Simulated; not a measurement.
# Sc2Pr2As2, PBE: a self-consistent calculation at fixed positions

Program: an electronic-structure code (development build), plane waves with its own PAW datasets. The cell is a known structure type with other elements put in, then strained and with its atoms displaced. It was generated, and needn't be a real material.

## Input

Lengths are in Å, energies in eV and positions fractional. Keys for the starting density, mixing and convergence are left out.

```yaml
crystal:
  lattice:
    - [-0.019573, 4.43886, -0.046248]
    - [4.479326, -0.019573, 0.008772]
    - [2.213761, 2.294602, -8.155195]
  atoms:
    - { symbol: Sc, position: [0.476382, 0.057107, 0.99214] }
    - { symbol: Sc, position: [0.963017, 0.504602, 0.021694] }
    - { symbol: Pr, position: [0.346312, 0.319252, 0.359033] }
    - { symbol: Pr, position: [0.712428, 0.688023, 0.642806] }
    - { symbol: As, position: [0.119174, 0.094034, 0.738287] }
    - { symbol: As, position: [0.877355, 0.895146, 0.269311] }
kpoints:
  mp_grid: { grid: [4, 4, 3], shift: [0.5, 0.5, 0.5] }
magnetization:
  spin_polarized: false
scf:
  occupations: { method: fermi_dirac }
  lower_state_search: "off"
hamiltonian:
  pseudopotentials: { kind: paw }
  xc: pbe
basis:
  ecutwfc: 420
```

## Result

- Free energy: -27856.9752 eV per cell, -4642.8292 eV per atom (its zero depends on the PAW datasets)
- Energy extrapolated to zero smearing: -27856.4019 eV per cell
- Valence electrons: 78
- k-points at the start of the run: 24
- Spin: not polarised

Electrons near each atom are the smooth valence density's integral over a sphere (radii in Å: Sc 1.40, Pr 1.40, As 1.40). The spheres may overlap, only waves up to 11 Å⁻¹ are summed, and the values aren't ionic charges.

| Atom | Electrons |
|---|---|
| Sc 1 | 9.44 |
| Sc 2 | 9.45 |
| Pr 3 | 10.39 |
| Pr 4 | 10.39 |
| As 5 | 14.04 |
| As 6 | 14.06 |

Long-wave Fourier components of the smooth valence density, as its integral over the cell times exp(-iG·r), in electrons:

| h k l | d, Å | Re | Im |
|---|---|---|---|
| 0 0 1 | 8.135 | 2.90 | -0.72 |
| 0 1 0 | 4.323 | 12.5 | -1.78 |
| 0 1 1 | 4.314 | 4.18 | -0.79 |
| 1 0 1 | 4.304 | 7.60 | 0.44 |
| 1 0 0 | 4.259 | 10.8 | 2.08 |
| 0 0 2 | 4.067 | -11.3 | -0.20 |
| 1 0 2 | 3.470 | -5.63 | -3.92 |
| 0 1 -1 | 3.460 | -2.26 | -4.63 |
| 0 1 2 | 3.447 | -6.97 | 0.15 |
| 1 0 -1 | 3.400 | -4.54 | -1.05 |
| 1 -1 0 | 3.166 | 20.5 | -7.31 |
| 1 1 1 | 3.139 | 18.6 | -1.49 |
| 1 -1 1 | 2.968 | -17.5 | -2.96 |
| 1 1 2 | 2.941 | -25.7 | 2.45 |

This state isn't known to be the ground state.
